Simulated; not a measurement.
# Br12La12B4C4, r2SCAN: a self-consistent calculation at fixed positions

Program: an electronic-structure code (development build), plane waves with its own PAW datasets. The cell is a crystal's, with a point defect. It was generated, and needn't be a real material.

## Input

Lengths are in Å, energies in eV and positions fractional. Keys for the starting density, mixing and convergence are left out.

```yaml
crystal:
  lattice:
    - [8.510886, 4.052924, -0.039756]
    - [0.031342, 8.039618, -0.029643]
    - [-2.235842, -0.051061, 11.454463]
  atoms:
    - { symbol: Br, position: [0.64397, 0.038625, 0.587235] }
    - { symbol: Br, position: [0.641097, 0.545108, 0.589452] }
    - { symbol: Br, position: [0.356031, 0.438956, 0.403268] }
    - { symbol: Br, position: [0.3509, 0.963506, 0.395888] }
    - { symbol: La, position: [0.275401, 0.245191, 0.597398] }
    - { symbol: La, position: [0.275979, 0.723193, 0.603156] }
    - { symbol: La, position: [0.711716, 0.272036, 0.402098] }
    - { symbol: La, position: [0.737211, 0.769571, 0.399622] }
    - { symbol: Br, position: [0.103309, 0.06745, 0.122491] }
    - { symbol: Br, position: [0.058966, 0.616033, 0.104238] }
    - { symbol: Br, position: [0.897123, 0.459422, 0.881235] }
    - { symbol: Br, position: [0.917719, 0.918273, 0.876398] }
    - { symbol: La, position: [0.616884, 0.305327, 0.786826] }
    - { symbol: La, position: [0.607037, 0.861927, 0.802564] }
    - { symbol: La, position: [0.369125, 0.213297, 0.194395] }
    - { symbol: La, position: [0.388553, 0.703304, 0.186242] }
    - { symbol: B, position: [0.019003, 0.136753, 0.635693] }
    - { symbol: Br, position: [0.006157, 0.624367, 0.633746] }
    - { symbol: Br, position: [0.956881, 0.399518, 0.370335] }
    - { symbol: Br, position: [0.981148, 0.876177, 0.376558] }
    - { symbol: La, position: [0.238866, 0.008553, 0.891782] }
    - { symbol: La, position: [0.2035, 0.497515, 0.870905] }
    - { symbol: La, position: [0.777597, 0.472685, 0.090516] }
    - { symbol: La, position: [0.807626, 0.968829, 0.113169] }
    - { symbol: Br, position: [0.534178, 0.348562, 0.033612] }
    - { symbol: B, position: [0.523312, 0.876768, 0.038097] }
    - { symbol: B, position: [0.471606, 0.156202, 0.966399] }
    - { symbol: B, position: [0.485202, 0.645964, 0.951322] }
    - { symbol: C, position: [0.381154, 0.202549, 0.813442] }
    - { symbol: C, position: [0.372687, 0.693676, 0.825101] }
    - { symbol: C, position: [0.611599, 0.319413, 0.181857] }
    - { symbol: C, position: [0.607543, 0.81314, 0.17755] }
kpoints:
  mp_grid: { grid: [2, 3, 2], shift: [0.0, 0.5, 0.5] }
magnetization:
  spin_polarized: false
scf:
  occupations: { method: cold, width: 0.0262 }
  lower_state_search: "off"
hamiltonian:
  pseudopotentials: { kind: paw }
  xc: r2scan
basis:
  ecutwfc: 500
```

## Result

- Free energy: -110354.1807 eV per cell, -3448.5681 eV per atom (its zero depends on the PAW datasets)
- Energy extrapolated to zero smearing: -110354.1792 eV per cell
- Valence electrons: 244
- k-points at the start of the run: 6
- Spin: not polarised

Electrons near each atom are the smooth valence density's integral over a sphere (radii in Å: Br 1.40, La 1.40, B 1.15, C 1.06). The spheres may overlap, only waves up to 11 Å⁻¹ are summed, and the values aren't ionic charges.

| Atom | Electrons |
|---|---|
| Br 1 | 6.22 |
| Br 2 | 6.18 |
| Br 3 | 6.21 |
| Br 4 | 6.17 |
| La 5 | 8.23 |
| La 6 | 8.18 |
| La 7 | 8.20 |
| La 8 | 8.23 |
| Br 9 | 6.21 |
| Br 10 | 6.22 |
| Br 11 | 6.22 |
| Br 12 | 6.19 |
| La 13 | 8.20 |
| La 14 | 8.22 |
| La 15 | 8.19 |
| La 16 | 8.23 |
| B 17 | 2.11 |
| Br 18 | 6.20 |
| Br 19 | 6.19 |
| Br 20 | 6.20 |
| La 21 | 8.29 |
| La 22 | 8.30 |
| La 23 | 8.29 |
| La 24 | 8.23 |
| Br 25 | 6.98 |
| B 26 | 2.78 |
| B 27 | 2.87 |
| B 28 | 2.91 |
| C 29 | 3.75 |
| C 30 | 3.78 |
| C 31 | 3.96 |
| C 32 | 3.69 |

Long-wave Fourier components of the smooth valence density, as its integral over the cell times exp(-iG·r), in electrons:

| h k l | d, Å | Re | Im |
|---|---|---|---|
| 0 0 1 | 11.448 | 14.8 | -0.78 |
| 1 0 0 | 8.333 | -24.2 | 1.76 |
| 1 0 -1 | 7.463 | -16.0 | 1.52 |
| 1 1 0 | 7.259 | -3.71 | 9.14 |
| 0 1 0 | 7.223 | -3.40 | -0.08 |
| 1 1 -1 | 6.400 | 6.99 | 1.87 |
| 0 1 1 | 6.335 | 1.26 | -3.39 |
| 1 0 1 | 6.189 | 9.62 | -2.73 |
| 0 1 -1 | 5.905 | 2.10 | 1.50 |
| 1 1 1 | 5.892 | -2.08 | -7.19 |
| 0 0 2 | 5.724 | 1.72 | 1.14 |
| 1 0 -2 | 5.215 | 10.8 | 0.79 |
| 1 1 -2 | 4.708 | 0.40 | 2.26 |
| 0 1 2 | 4.666 | -1.82 | 2.56 |

This state isn't known to be the ground state.
